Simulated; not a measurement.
# S2F2Nd2, PBE: a self-consistent calculation at fixed positions

Program: an electronic-structure code (development build), plane waves with its own PAW datasets. The cell matches entry 1532166 of the Crystallography Open Database, at 0.998 times its volume per atom.

## Input

Lengths are in Å, energies in eV and positions fractional. Keys for the starting density, mixing and convergence are left out.

```yaml
crystal:
  lattice:
    - [3.93604394, 0.0, 0.0]
    - [0.0, 3.93604394, 0.0]
    - [0.0, 0.0, 6.91078542]
  atoms:
    - { symbol: S, position: [0.25, 0.25, 0.6486], spin: 0.0 }
    - { symbol: S, position: [0.75, 0.75, 0.3514], spin: 0.0 }
    - { symbol: F, position: [0.75, 0.25, 0.0], spin: 0.0 }
    - { symbol: F, position: [0.25, 0.75, 0.0], spin: 0.0 }
    - { symbol: Nd, position: [0.25, 0.25, 0.23007], spin: 3.0 }
    - { symbol: Nd, position: [0.75, 0.75, 0.76993], spin: 3.0 }
kpoints:
  mp_grid: { grid: [5, 5, 3], shift: [0.0, 0.0, 0.5] }
magnetization:
  spin_polarized: true
scf:
  occupations: { method: fermi_dirac }
hamiltonian:
  pseudopotentials: { kind: paw }
  xc: pbe
basis:
  ecutwfc: 420
```

## Result

- Free energy: -18094.8969 eV per cell, -3015.8162 eV per atom (its zero depends on the PAW datasets)
- Energy extrapolated to zero smearing: -18094.8509 eV per cell
- Valence electrons: 54
- k-points at the start of the run: 12
- Spin: collinear
- Total spin moment of the cell: about 6.0 μB

Electrons near each atom are the smooth valence density's integral over a sphere (radii in Å: S 1.32, F 0.96, Nd 1.40). The spheres may overlap, only waves up to 11 Å⁻¹ are summed, and the values aren't ionic charges. The spin moments are the program's own, from other spheres that don't overlap.

| Atom | Electrons | Spin moment, μB |
|---|---|---|
| S 1 | 5.40 | -0.09 |
| S 2 | 5.40 | -0.09 |
| F 3 | 6.72 | -0.01 |
| F 4 | 6.72 | -0.01 |
| Nd 5 | 11.43 | 2.98 |
| Nd 6 | 11.43 | 2.98 |

Long-wave Fourier components of the smooth valence density, as its integral over the cell times exp(-iG·r), in electrons:

| h k l | d, Å | Re | Im |
|---|---|---|---|
| 0 0 1 | 6.911 | 10.1 | 0.00 |
| 0 0 2 | 3.455 | -5.15 | 0.00 |
| 0 1 1 | 3.420 | -9.74 | 0.00 |
| 0 1 -1 | 3.420 | 9.74 | 0.00 |
| 1 0 1 | 3.420 | -9.74 | 0.00 |
| 1 0 -1 | 3.420 | 9.74 | 0.00 |
| 1 1 0 | 2.783 | -6.02 | 0.00 |
| 1 -1 0 | 2.783 | 6.02 | 0.00 |
| 0 1 2 | 2.597 | -6.45 | 0.00 |
| 0 1 -2 | 2.597 | 6.45 | 0.00 |
| 1 0 2 | 2.597 | -6.45 | 0.00 |
| 1 0 -2 | 2.597 | 6.45 | 0.00 |
| 1 1 1 | 2.582 | 11.0 | 0.00 |
| 1 1 -1 | 2.582 | 11.0 | 0.00 |

This state isn't known to be the ground state. An open f shell has many self-consistent states, and a run often ends in a higher one.
